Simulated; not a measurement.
# Mo2Rh6, r2SCAN: a self-consistent calculation at fixed positions

Program: an electronic-structure code (development build), plane waves with its own PAW datasets. The cell matches entry 1523677 of the Crystallography Open Database, at 0.971 times its volume per atom.

## Input

Lengths are in Å, energies in eV and positions fractional. Keys for the starting density, mixing and convergence are left out.

```yaml
crystal:
  lattice:
    - [2.70112, 4.678472, 0.0]
    - [-2.70112, 4.678472, 0.0]
    - [0.0, 0.0, 4.307138]
  atoms:
    - { symbol: Mo, position: [0.3333, 0.3334, 0.25] }
    - { symbol: Mo, position: [0.6666, 0.6667, 0.75] }
    - { symbol: Rh, position: [0.833, 0.833, 0.25] }
    - { symbol: Rh, position: [0.167, 0.666, 0.75] }
    - { symbol: Rh, position: [0.334, 0.833, 0.25] }
    - { symbol: Rh, position: [0.167, 0.167, 0.75] }
    - { symbol: Rh, position: [0.833, 0.334, 0.25] }
    - { symbol: Rh, position: [0.666, 0.167, 0.75] }
kpoints:
  mp_grid: { grid: [4, 4, 4], shift: [0.0, 0.0, 0.0] }
magnetization:
  spin_polarized: false
scf:
  occupations: { method: gaussian, width: 0.0132 }
  lower_state_search: "off"
hamiltonian:
  pseudopotentials: { kind: paw }
  xc: r2scan
basis:
  ecutwfc: 500
```

## Result

- Free energy: -48428.8749 eV per cell, -6053.6094 eV per atom (its zero depends on the PAW datasets)
- Energy extrapolated to zero smearing: -48428.8742 eV per cell
- Valence electrons: 130
- k-points at the start of the run: 21
- Spin: not polarised

Electrons near each atom are the smooth valence density's integral over a sphere (radii in Å: Mo 1.40, Rh 1.40). The spheres may overlap, only waves up to 11 Å⁻¹ are summed, and the values aren't ionic charges.

| Atom | Electrons |
|---|---|
| Mo 1 | 12.83 |
| Mo 2 | 12.83 |
| Rh 3 | 16.64 |
| Rh 4 | 16.64 |
| Rh 5 | 16.64 |
| Rh 6 | 16.64 |
| Rh 7 | 16.64 |
| Rh 8 | 16.64 |

Long-wave Fourier components of the smooth valence density, as the integral over the cell of the density times exp(-iG·r), in electrons:

| h k l | d, Å | Re | Im |
|---|---|---|---|
| 0 1 0 | 4.678 | 2.97 | 0.00 |
| 1 0 0 | 4.678 | 2.97 | 0.00 |
| 1 1 0 | 4.678 | 2.97 | 0.00 |
| 0 1 1 | 3.169 | 5.47 | 0.00 |
| 0 1 -1 | 3.169 | -5.47 | 0.00 |
| 1 0 1 | 3.169 | 5.47 | 0.00 |
| 1 0 -1 | 3.169 | -5.47 | 0.00 |
| 1 1 1 | 3.169 | -5.47 | 0.00 |
| 1 1 -1 | 3.169 | 5.47 | 0.00 |
| 1 -1 0 | 2.701 | -5.84 | 0.01 |
| 1 2 0 | 2.701 | -5.84 | 0.00 |
| 2 1 0 | 2.701 | -5.84 | 0.00 |
| 0 2 0 | 2.339 | -30.4 | 0.00 |
| 2 0 0 | 2.339 | -30.4 | 0.00 |

This state isn't known to be the ground state.
